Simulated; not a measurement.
# O3PbTi, r2SCAN: a self-consistent calculation at fixed positions

Program: an electronic-structure code (development build), plane waves with its own PAW datasets. The cell is strained, with displaced atoms. It was generated, and needn't be a real material.

## Input

Lengths are in Å, energies in eV and positions fractional. Keys for the starting density, mixing and convergence are left out.

```yaml
crystal:
  lattice:
    - [3.98782632, -0.09834551, 0.03311586]
    - [-0.09834551, 4.0641063, -0.02141257]
    - [0.03507453, -0.02267904, 4.26649568]
  atoms:
    - { symbol: O, position: [0.49689674, 0.00280099, 0.61760607] }
    - { symbol: O, position: [0.00423667, 0.49566372, 0.61756909] }
    - { symbol: O, position: [0.5087844, 0.50155964, 0.13630987] }
    - { symbol: Pb, position: [0.00085463, 0.00690342, 0.9982611] }
    - { symbol: Ti, position: [0.49920631, 0.49703473, 0.52594953] }
kpoints:
  mp_grid: { grid: [5, 5, 4], shift: [0.5, 0.5, 0.5] }
magnetization:
  spin_polarized: true
scf:
  occupations: { method: fermi_dirac }
hamiltonian:
  pseudopotentials: { kind: paw }
  xc: r2scan
basis:
  ecutwfc: 500
```

## Result

- Free energy: -16135.5294 eV per cell, -3227.1059 eV per atom (its zero depends on the PAW datasets)
- Energy extrapolated to zero smearing: -16135.5294 eV per cell
- Valence electrons: 44
- k-points at the start of the run: 50
- Spin: collinear, with every site's spin moment under 0.01 μB

Electrons near each atom are the smooth valence density's integral over a sphere (radii in Å: O 0.95, Pb 1.40, Ti 1.40). The spheres may overlap, only waves up to 11 Å⁻¹ are summed, and the values aren't ionic charges.

| Atom | Electrons |
|---|---|
| O 1 | 5.67 |
| O 2 | 5.69 |
| O 3 | 5.77 |
| Pb 4 | 11.76 |
| Ti 5 | 12.01 |

Long-wave Fourier components of the smooth valence density, as the integral over the cell of the density times exp(-iG·r), in electrons:

| h k l | d, Å | Re | Im |
|---|---|---|---|
| 0 0 1 | 4.266 | -3.38 | 4.64 |
| 0 1 0 | 4.060 | -4.34 | -0.76 |
| 1 0 0 | 3.984 | -4.32 | -0.05 |
| 0 1 -1 | 2.956 | 11.2 | -2.32 |
| 1 0 1 | 2.935 | 11.6 | 2.61 |
| 0 1 1 | 2.926 | 11.5 | 2.29 |
| 1 -1 0 | 2.916 | 9.72 | 0.05 |
| 1 0 -1 | 2.889 | 10.8 | -1.96 |
| 1 1 0 | 2.777 | 9.26 | -0.45 |
| 1 -1 1 | 2.429 | 7.94 | -6.96 |
| 1 -1 -1 | 2.386 | 8.08 | 7.10 |
| 1 1 1 | 2.332 | 7.46 | -7.35 |
| 1 1 -1 | 2.322 | 7.82 | 6.22 |
| 0 0 2 | 2.133 | 9.77 | -11.4 |

This state isn't known to be the ground state.
